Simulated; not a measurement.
# OsNb, a composed functional: a self-consistent calculation at fixed positions

Program: an electronic-structure code (development build), plane waves with its own PAW datasets. The system is an isolated atom, molecule or cluster in a periodic box.

## Input

Lengths are in Å, energies in eV and positions fractional. Keys for the starting density, mixing and convergence are left out.

```yaml
crystal:
  lattice:
    - [13.190136, 0.0, 0.0]
    - [0.0, 13.190136, 0.0]
    - [0.0, 0.0, 13.190136]
  atoms:
    - { symbol: Os, position: [0.5, 0.5, 0.357303604], spin: 4.0 }
    - { symbol: Nb, position: [0.5, 0.5, 0.642696396], spin: -5.0 }
kpoints:
  mp_grid: { grid: [1, 1, 1], shift: [0, 0, 0] }
magnetization:
  spin_polarized: true
scf:
  occupations: { method: gaussian, width: 0.0421 }
hamiltonian:
  pseudopotentials: { kind: paw }
  xc:
    exchange: pbe
    correlation: pbe
    exx: { coeff: 0.308, omega: 0.309 }
basis:
  ecutwfc: 420
```

## Result

- Free energy: -15928.1317 eV per cell, -7964.0658 eV per atom (its zero depends on the PAW datasets)
- Energy extrapolated to zero smearing: -15928.1317 eV per cell
- Valence electrons: 29
- k-points at the start of the run: 1
- Spin: collinear
- Total spin moment of the cell: about -1.0 μB

Electrons near each atom are the smooth valence density's integral over a sphere (radii in Å: Os 1.40, Nb 1.40). The spheres may overlap, only waves up to 11 Å⁻¹ are summed, and the values aren't ionic charges. The spin moments are the program's own, from other spheres that don't overlap.

| Atom | Electrons | Spin moment, μB |
|---|---|---|
| Os 1 | 14.11 | 3.58 |
| Nb 2 | 11.05 | -3.73 |

Long-wave Fourier components of the smooth valence density, as its integral over the cell times exp(-iG·r), in electrons:

| h k l | d, Å | Re | Im |
|---|---|---|---|
| 0 0 1 | 13.190 | -17.5 | -2.60 |
| 0 1 0 | 13.190 | -27.9 | 0.00 |
| 1 0 0 | 13.190 | -27.9 | 0.00 |
| 0 1 1 | 9.327 | 16.9 | 2.51 |
| 0 1 -1 | 9.327 | 16.9 | -2.51 |
| 1 0 1 | 9.327 | 16.9 | 2.51 |
| 1 0 -1 | 9.327 | 16.9 | -2.51 |
| 1 1 0 | 9.327 | 26.9 | 0.00 |
| 1 -1 0 | 9.327 | 26.9 | 0.00 |
| 1 1 1 | 7.615 | -16.3 | -2.43 |
| 1 1 -1 | 7.615 | -16.3 | 2.43 |
| 1 -1 1 | 7.615 | -16.3 | -2.43 |
| 1 -1 -1 | 7.615 | -16.3 | 2.43 |
| 0 0 2 | 6.595 | -5.40 | 3.18 |

This state isn't known to be the ground state.
